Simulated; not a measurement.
# Sb2Os2Tb, PBE: a self-consistent calculation at fixed positions

Program: an electronic-structure code (development build), plane waves with its own PAW datasets. The cell is disordered. It was generated, and needn't be a real material.

## Input

Lengths are in Å, energies in eV and positions fractional. Keys for the starting density, mixing and convergence are left out.

```yaml
crystal:
  lattice:
    - [4.171808, 0.454556, -0.040484]
    - [0.055547, 4.968545, -0.219526]
    - [0.461552, -0.226716, 4.800716]
  atoms:
    - { symbol: Sb, position: [0.922249, 0.472056, 0.724515] }
    - { symbol: Sb, position: [0.418978, 0.340071, 0.969393] }
    - { symbol: Os, position: [0.541684, 0.654546, 0.381123] }
    - { symbol: Os, position: [0.40406, 0.170029, 0.45525] }
    - { symbol: Tb, position: [0.967984, 0.963708, 0.068919] }
kpoints:
  mp_grid: { grid: [4, 4, 4], shift: [0.0, 0.0, 0.0] }
magnetization:
  spin_polarized: false
scf:
  occupations: { method: fermi_dirac }
  lower_state_search: "off"
hamiltonian:
  pseudopotentials: { kind: paw }
  xc: pbe
basis:
  ecutwfc: 420
```

## Result

- Free energy: -45671.9643 eV per cell, -9134.3929 eV per atom (its zero depends on the PAW datasets)
- Energy extrapolated to zero smearing: -45671.5682 eV per cell
- Valence electrons: 81
- k-points at the start of the run: 36
- Spin: not polarised

Electrons near each atom are the smooth valence density's integral over a sphere (radii in Å: Sb 1.40, Os 1.40, Tb 1.40). The spheres may overlap, only waves up to 11 Å⁻¹ are summed, and the values aren't ionic charges.

| Atom | Electrons |
|---|---|
| Sb 1 | 13.67 |
| Sb 2 | 13.83 |
| Os 3 | 15.01 |
| Os 4 | 15.20 |
| Tb 5 | 17.13 |

Long-wave Fourier components of the smooth valence density, as its integral over the cell times exp(-iG·r), in electrons:

| h k l | d, Å | Re | Im |
|---|---|---|---|
| 0 1 0 | 4.913 | -4.21 | -9.31 |
| 0 0 1 | 4.788 | 2.03 | -4.67 |
| 1 0 0 | 4.149 | -6.95 | -0.96 |
| 0 1 -1 | 3.615 | -0.63 | 10.8 |
| 1 1 0 | 3.391 | -1.37 | 3.93 |
| 1 0 1 | 3.289 | 14.1 | 11.0 |
| 0 1 1 | 3.269 | 14.4 | -15.5 |
| 1 0 -1 | 3.002 | 17.3 | -9.05 |
| 1 -1 0 | 2.987 | 18.8 | -10.4 |
| 1 1 1 | 2.775 | 16.7 | 4.91 |
| 1 1 -1 | 2.759 | 14.5 | 25.4 |
| 1 -1 1 | 2.693 | 17.0 | -14.8 |
| 0 2 0 | 2.457 | 6.07 | 0.76 |
| 1 -1 -1 | 2.401 | 7.54 | 13.4 |

This state isn't known to be the ground state.
